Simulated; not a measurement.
# Ge2Ni2Pr, r2SCAN +U: a self-consistent calculation at fixed positions

Program: an electronic-structure code (development build), plane waves with its own PAW datasets. The cell is strained, with displaced atoms. It was generated, and needn't be a real material.

## Input

Lengths are in Å, energies in eV and positions fractional. Keys for the starting density, mixing and convergence are left out.

```yaml
crystal:
  lattice:
    - [-0.094116, 4.036011, 0.008842]
    - [4.11746, -0.094116, -0.035268]
    - [2.053643, 1.960425, -4.746728]
  atoms:
    - { symbol: Ge, position: [0.365952, 0.373053, 0.258614] }
    - { symbol: Ge, position: [0.627169, 0.614459, 0.736027] }
    - { symbol: Ni, position: [0.241057, 0.740327, 0.525989] }
    - { symbol: Ni, position: [0.735442, 0.242791, 0.51462] }
    - { symbol: Pr, position: [0.995765, 0.011371, 0.006315] }
kpoints:
  mp_grid: { grid: [5, 5, 4], shift: [0.0, 0.5, 0.0] }
magnetization:
  spin_polarized: false
scf:
  occupations: { method: fermi_dirac }
hamiltonian:
  pseudopotentials: { kind: paw }
  xc: r2scan
  hubbard:
    projectors: all-electron-ortho-atomic
    sites: [{ species: Ni, l: d, u_eff: 2.5 }]
basis:
  ecutwfc: 500
```

## Result

- Free energy: -27244.7121 eV per cell, -5448.9424 eV per atom (its zero depends on the PAW datasets)
- Energy extrapolated to zero smearing: -27244.5613 eV per cell
- Valence electrons: 77
- k-points at the start of the run: 51
- Spin: not polarised

Electrons near each atom are the smooth valence density's integral over a sphere (radii in Å: Ge 1.40, Ni 1.38, Pr 1.40). The spheres may overlap, only waves up to 11 Å⁻¹ are summed, and the values aren't ionic charges.

| Atom | Electrons |
|---|---|
| Ge 1 | 13.30 |
| Ge 2 | 13.53 |
| Ni 3 | 18.03 |
| Ni 4 | 17.99 |
| Pr 5 | 10.46 |

Eigenvalues of the Hubbard occupation matrices (for one spin):

- Ni 3 3d: 0.88 0.88 0.90 0.90 0.92
- Ni 4 3d: 0.88 0.89 0.89 0.90 0.92

Long-wave Fourier components of the smooth valence density, as its integral over the cell times exp(-iG·r), in electrons:

| h k l | d, Å | Re | Im |
|---|---|---|---|
| 0 0 1 | 4.733 | -24.5 | 3.70 |
| 0 1 1 | 3.797 | -7.34 | -1.55 |
| 0 1 0 | 3.749 | -8.72 | -1.17 |
| 1 0 0 | 3.715 | -8.05 | -0.18 |
| 1 0 1 | 3.705 | -5.91 | -0.75 |
| 1 -1 0 | 2.949 | -2.70 | -0.38 |
| 1 1 1 | 2.816 | -3.05 | 1.05 |
| 0 1 2 | 2.525 | 19.8 | 0.09 |
| 1 -1 -1 | 2.520 | 26.4 | 4.33 |
| 1 0 -1 | 2.490 | 17.0 | 0.23 |
| 1 -1 1 | 2.486 | 28.4 | -2.40 |
| 0 1 -1 | 2.483 | 17.7 | 0.34 |
| 1 0 2 | 2.481 | 15.2 | 0.93 |
| 1 1 2 | 2.430 | 25.6 | -3.80 |

This state isn't known to be the ground state.
